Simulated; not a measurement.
# Mo2Ru2O8, a composed functional: a self-consistent calculation at fixed positions

Program: an electronic-structure code (development build), plane waves with its own PAW datasets. The cell is a known structure type with other elements put in, at an estimated volume. It was generated, and needn't be a real material.

## Input

Lengths are in Å, energies in eV and positions fractional. Keys for the starting density, mixing and convergence are left out.

```yaml
crystal:
  lattice:
    - [4.744302, 0.0, 0.0]
    - [0.0, 5.789315, 0.0]
    - [-0.045511, 0.0, 5.004842]
  atoms:
    - { symbol: Mo, position: [0.0, 0.185, 0.25] }
    - { symbol: Mo, position: [0.0, 0.815, 0.75] }
    - { symbol: Ru, position: [0.5, 0.67338, 0.25] }
    - { symbol: Ru, position: [0.5, 0.32662, 0.75] }
    - { symbol: O, position: [0.2179, 0.8928, 0.0646] }
    - { symbol: O, position: [0.7821, 0.8928, 0.4354] }
    - { symbol: O, position: [0.7821, 0.1072, 0.9354] }
    - { symbol: O, position: [0.2179, 0.1072, 0.5646] }
    - { symbol: O, position: [0.2551, 0.3772, 0.1021] }
    - { symbol: O, position: [0.7449, 0.3772, 0.3979] }
    - { symbol: O, position: [0.7449, 0.6228, 0.8979] }
    - { symbol: O, position: [0.2551, 0.6228, 0.6021] }
kpoints:
  mp_grid: { grid: [4, 3, 4], shift: [0.0, 0.5, 0.5] }
magnetization:
  spin_polarized: false
scf:
  occupations: { method: gaussian, width: 0.0454 }
  lower_state_search: "off"
hamiltonian:
  pseudopotentials: { kind: paw }
  xc: { exchange: rpw86, correlation: pbe }
basis:
  ecutwfc: 420
```

## Result

- Free energy: -26419.6869 eV per cell, -2201.6406 eV per atom (its zero depends on the PAW datasets)
- Energy extrapolated to zero smearing: -26419.6866 eV per cell
- Valence electrons: 108
- k-points at the start of the run: 16
- Spin: not polarised

Electrons near each atom are the smooth valence density's integral over a sphere (radii in Å: Mo 1.40, Ru 1.40, O 0.95). The spheres may overlap, only waves up to 11 Å⁻¹ are summed, and the values aren't ionic charges.

| Atom | Electrons |
|---|---|
| Mo 1 | 13.67 |
| Mo 2 | 13.67 |
| Ru 3 | 15.06 |
| Ru 4 | 15.06 |
| O 5 | 5.73 |
| O 6 | 5.73 |
| O 7 | 5.73 |
| O 8 | 5.73 |
| O 9 | 5.75 |
| O 10 | 5.75 |
| O 11 | 5.75 |
| O 12 | 5.75 |

Long-wave Fourier components of the smooth valence density, as its integral over the cell times exp(-iG·r), in electrons:

| h k l | d, Å | Re | Im |
|---|---|---|---|
| 0 1 0 | 5.789 | -2.00 | 0.00 |
| 1 0 0 | 4.744 | -0.87 | 0.00 |
| 0 1 1 | 3.786 | -0.07 | 0.00 |
| 0 1 -1 | 3.786 | 0.07 | 0.00 |
| 1 1 0 | 3.669 | 20.8 | 0.00 |
| 1 -1 0 | 3.669 | 20.8 | 0.00 |
| 1 1 -1 | 2.969 | 29.4 | 0.00 |
| 1 -1 -1 | 2.969 | -29.4 | 0.00 |
| 1 1 1 | 2.949 | -29.0 | 0.00 |
| 1 -1 1 | 2.949 | 29.0 | 0.00 |
| 0 2 0 | 2.895 | -16.2 | 0.00 |
| 0 2 1 | 2.506 | -6.79 | 0.00 |
| 0 2 -1 | 2.506 | 6.79 | 0.00 |
| 0 0 2 | 2.502 | -13.1 | 0.00 |

This state isn't known to be the ground state.
